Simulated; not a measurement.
# O6Pb2Ti2, r2SCAN: a self-consistent calculation at fixed positions

Program: an electronic-structure code (development build), plane waves with its own PAW datasets. The cell matches entry 1521255 of the Crystallography Open Database, at 1.000 times its volume per atom.

## Input

Lengths are in Å, energies in eV and positions fractional. Keys for the starting density, mixing and convergence are left out.

```yaml
crystal:
  lattice:
    - [3.9039, 3.9039, 0.0]
    - [3.9039, -3.9039, 0.0]
    - [0.0, 0.0, 4.1348]
  atoms:
    - { symbol: O, position: [0.25, 0.25, 0.613] }
    - { symbol: O, position: [0.75, 0.75, 0.613] }
    - { symbol: O, position: [0.25, 0.75, 0.613] }
    - { symbol: O, position: [0.75, 0.25, 0.613] }
    - { symbol: O, position: [0.0, 0.5, 0.1339] }
    - { symbol: O, position: [0.5, 0.0, 0.1339] }
    - { symbol: Pb, position: [0.0, 0.0, 0.0] }
    - { symbol: Pb, position: [0.5, 0.5, 0.0] }
    - { symbol: Ti, position: [0.0, 0.5, 0.5281], spin: 1.0 }
    - { symbol: Ti, position: [0.5, 0.0, 0.5281], spin: 1.0 }
kpoints:
  mp_grid: { grid: [3, 3, 4], shift: [0.0, 0.0, 0.0] }
magnetization:
  spin_polarized: true
scf:
  occupations: { method: methfessel_paxton, width: 0.0989 }
hamiltonian:
  pseudopotentials: { kind: paw }
  xc: r2scan
basis:
  ecutwfc: 500
```

## Result

- Free energy: -32271.2717 eV per cell, -3227.1272 eV per atom (its zero depends on the PAW datasets)
- Energy extrapolated to zero smearing: -32271.2717 eV per cell
- Valence electrons: 88
- k-points at the start of the run: 9
- Spin: collinear, with every site's spin moment under 0.01 μB

Electrons near each atom are the smooth valence density's integral over a sphere (radii in Å: O 0.95, Pb 1.40, Ti 1.40). The spheres may overlap, only waves up to 11 Å⁻¹ are summed, and the values aren't ionic charges.

| Atom | Electrons |
|---|---|
| O 1 | 5.75 |
| O 2 | 5.75 |
| O 3 | 5.75 |
| O 4 | 5.75 |
| O 5 | 5.84 |
| O 6 | 5.84 |
| Pb 7 | 11.82 |
| Pb 8 | 11.82 |
| Ti 9 | 12.49 |
| Ti 10 | 12.49 |

Long-wave Fourier components of the smooth valence density, as its integral over the cell times exp(-iG·r), in electrons:

| h k l | d, Å | Re | Im |
|---|---|---|---|
| 0 0 1 | 4.135 | -7.04 | 8.83 |
| 1 1 0 | 3.904 | -8.67 | 0.00 |
| 1 -1 0 | 3.904 | -8.67 | 0.00 |
| 1 1 1 | 2.839 | 21.8 | 4.05 |
| 1 1 -1 | 2.839 | 21.8 | -4.05 |
| 1 -1 1 | 2.839 | 21.8 | 4.05 |
| 1 -1 -1 | 2.839 | 21.8 | -4.05 |
| 0 2 0 | 2.760 | 18.5 | 0.00 |
| 2 0 0 | 2.760 | 18.5 | 0.00 |
| 0 2 1 | 2.296 | 15.5 | -13.0 |
| 0 2 -1 | 2.296 | 15.5 | 13.0 |
| 2 0 1 | 2.296 | 15.5 | -13.0 |
| 2 0 -1 | 2.296 | 15.5 | 13.0 |
| 0 0 2 | 2.067 | 19.5 | -22.5 |

This state isn't known to be the ground state.
